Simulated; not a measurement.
# K2Yb2S4, a composed functional: a self-consistent calculation at fixed positions

Program: an electronic-structure code (development build), plane waves with its own PAW datasets. The cell is strained, with displaced atoms. It was generated, and needn't be a real material.

## Input

Lengths are in Å, energies in eV and positions fractional. Keys for the starting density, mixing and convergence are left out.

```yaml
crystal:
  lattice:
    - [6.151665, 3.543855, -0.040815]
    - [-1.996689, 3.450556, 0.014557]
    - [1.999746, 1.182802, 7.579992]
  atoms:
    - { symbol: K, position: [0.001508, 0.009412, 0.995216] }
    - { symbol: K, position: [0.511337, 0.519726, 0.985197] }
    - { symbol: Yb, position: [0.990798, 0.477809, 0.490062] }
    - { symbol: Yb, position: [0.516708, 0.027299, 0.481931] }
    - { symbol: S, position: [0.26126, 0.511751, 0.708117] }
    - { symbol: S, position: [0.749081, 0.970953, 0.699652] }
    - { symbol: S, position: [0.25352, 0.04271, 0.281004] }
    - { symbol: S, position: [0.734813, 0.481131, 0.295472] }
kpoints:
  mp_grid: { grid: [3, 5, 3], shift: [0.5, 0.0, 0.0] }
magnetization:
  spin_polarized: false
scf:
  occupations: { method: fermi_dirac }
  lower_state_search: standard
hamiltonian:
  pseudopotentials: { kind: paw }
  xc: { exchange: r2scan, correlation: pbe }
basis:
  ecutwfc: 500
```

## Result

- Free energy: -34330.8280 eV per cell, -4291.3535 eV per atom (its zero depends on the PAW datasets)
- Energy extrapolated to zero smearing: -34330.6184 eV per cell
- Valence electrons: 90
- k-points at the start of the run: 23
- Spin: not polarised

Electrons near each atom are the smooth valence density's integral over a sphere (radii in Å: K 1.40, Yb 1.40, S 1.32). The spheres may overlap, only waves up to 11 Å⁻¹ are summed, and the values aren't ionic charges.

| Atom | Electrons |
|---|---|
| K 1 | 7.84 |
| K 2 | 7.86 |
| Yb 3 | 21.84 |
| Yb 4 | 21.90 |
| S 5 | 5.28 |
| S 6 | 5.37 |
| S 7 | 5.33 |
| S 8 | 5.45 |

Long-wave Fourier components of the smooth valence density, as its integral over the cell times exp(-iG·r), in electrons:

| h k l | d, Å | Re | Im |
|---|---|---|---|
| 0 0 1 | 7.593 | -33.9 | -3.02 |
| 1 0 0 | 6.800 | -0.95 | 3.96 |
| 1 0 1 | 5.994 | 0.34 | -2.90 |
| 1 0 -1 | 4.467 | -0.09 | -4.14 |
| 0 1 0 | 3.986 | -0.23 | -5.95 |
| 1 0 2 | 3.814 | 0.22 | 1.17 |
| 0 0 2 | 3.796 | 35.1 | 7.27 |
| 0 1 1 | 3.540 | -2.34 | 4.63 |
| 0 1 -1 | 3.519 | 3.09 | 7.18 |
| 2 0 1 | 3.501 | -20.9 | -1.53 |
| 1 -1 0 | 3.445 | -22.4 | 0.87 |
| 1 1 0 | 3.433 | -23.3 | -0.03 |
| 2 0 0 | 3.400 | 32.6 | -2.59 |
| 1 1 1 | 3.323 | 32.9 | 0.65 |

This state isn't known to be the ground state.
